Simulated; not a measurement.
# Ni2ScGe2HgBiS2, r2SCAN: a self-consistent calculation at fixed positions

Program: an electronic-structure code (development build), plane waves with its own PAW datasets. The cell is a stack of two films. It was generated, and needn't be a real material.

## Input

Lengths are in Å, energies in eV and positions fractional. Keys for the starting density, mixing and convergence are left out.

```yaml
crystal:
  lattice:
    - [3.846731, 0.084657, 0.105066]
    - [2.015068, 4.392475, -0.007767]
    - [0.287003, -0.152059, 10.80311]
  atoms:
    - { symbol: Ni, position: [0.532185, 0.164138, 0.097258], spin: 2.0 }
    - { symbol: Ni, position: [0.985643, 0.30578, 0.286339], spin: 2.0 }
    - { symbol: Sc, position: [0.252956, 0.742938, 0.189901] }
    - { symbol: Ge, position: [0.585807, 0.072118, 0.343581] }
    - { symbol: Ge, position: [0.932146, 0.398604, 0.04173] }
    - { symbol: Hg, position: [0.901078, 0.213106, 0.873623] }
    - { symbol: Bi, position: [0.569867, 0.876652, 0.599243] }
    - { symbol: S, position: [0.908457, 0.218323, 0.481434] }
    - { symbol: S, position: [0.229482, 0.543021, 0.71518] }
kpoints:
  mp_grid: { grid: [5, 4, 2], shift: [0.5, 0.0, 0.0] }
magnetization:
  spin_polarized: true
scf:
  occupations: { method: fermi_dirac }
hamiltonian:
  pseudopotentials: { kind: paw }
  xc: r2scan
basis:
  ecutwfc: 500
```

## Result

- Free energy: -50485.6986 eV per cell, -5609.5221 eV per atom (its zero depends on the PAW datasets)
- Energy extrapolated to zero smearing: -50485.6409 eV per cell
- Valence electrons: 122
- k-points at the start of the run: 22
- Spin: collinear, with every site's spin moment under 0.01 μB

Electrons near each atom are the smooth valence density's integral over a sphere (radii in Å: Ni 1.38, Sc 1.40, Ge 1.40, Hg 1.40, Bi 1.40, S 1.32). The spheres may overlap, only waves up to 11 Å⁻¹ are summed, and the values aren't ionic charges.

| Atom | Electrons |
|---|---|
| Ni 1 | 17.83 |
| Ni 2 | 18.05 |
| Sc 3 | 9.47 |
| Ge 4 | 13.31 |
| Ge 5 | 13.87 |
| Hg 6 | 18.86 |
| Bi 7 | 12.71 |
| S 8 | 5.51 |
| S 9 | 5.23 |

Long-wave Fourier components of the smooth valence density, as its integral over the cell times exp(-iG·r), in electrons:

| h k l | d, Å | Re | Im |
|---|---|---|---|
| 0 0 1 | 10.788 | 15.0 | -24.8 |
| 0 0 2 | 5.394 | -5.91 | -4.32 |
| 0 1 0 | 4.346 | 11.3 | -42.5 |
| 0 1 -1 | 4.073 | 5.08 | -19.0 |
| 0 1 1 | 3.990 | -25.2 | -23.1 |
| 0 0 3 | 3.596 | 8.20 | 5.57 |
| 1 1 0 | 3.571 | -7.77 | -11.9 |
| 1 0 0 | 3.456 | 6.86 | 17.3 |
| 0 1 -2 | 3.434 | -18.8 | -4.81 |
| 1 1 1 | 3.430 | 13.7 | 7.05 |
| 1 1 -1 | 3.352 | 5.37 | -10.2 |
| 1 0 1 | 3.352 | 8.13 | 4.72 |
| 0 1 2 | 3.336 | 21.6 | 0.30 |
| 1 0 -1 | 3.235 | 12.7 | -0.20 |

This state isn't known to be the ground state.
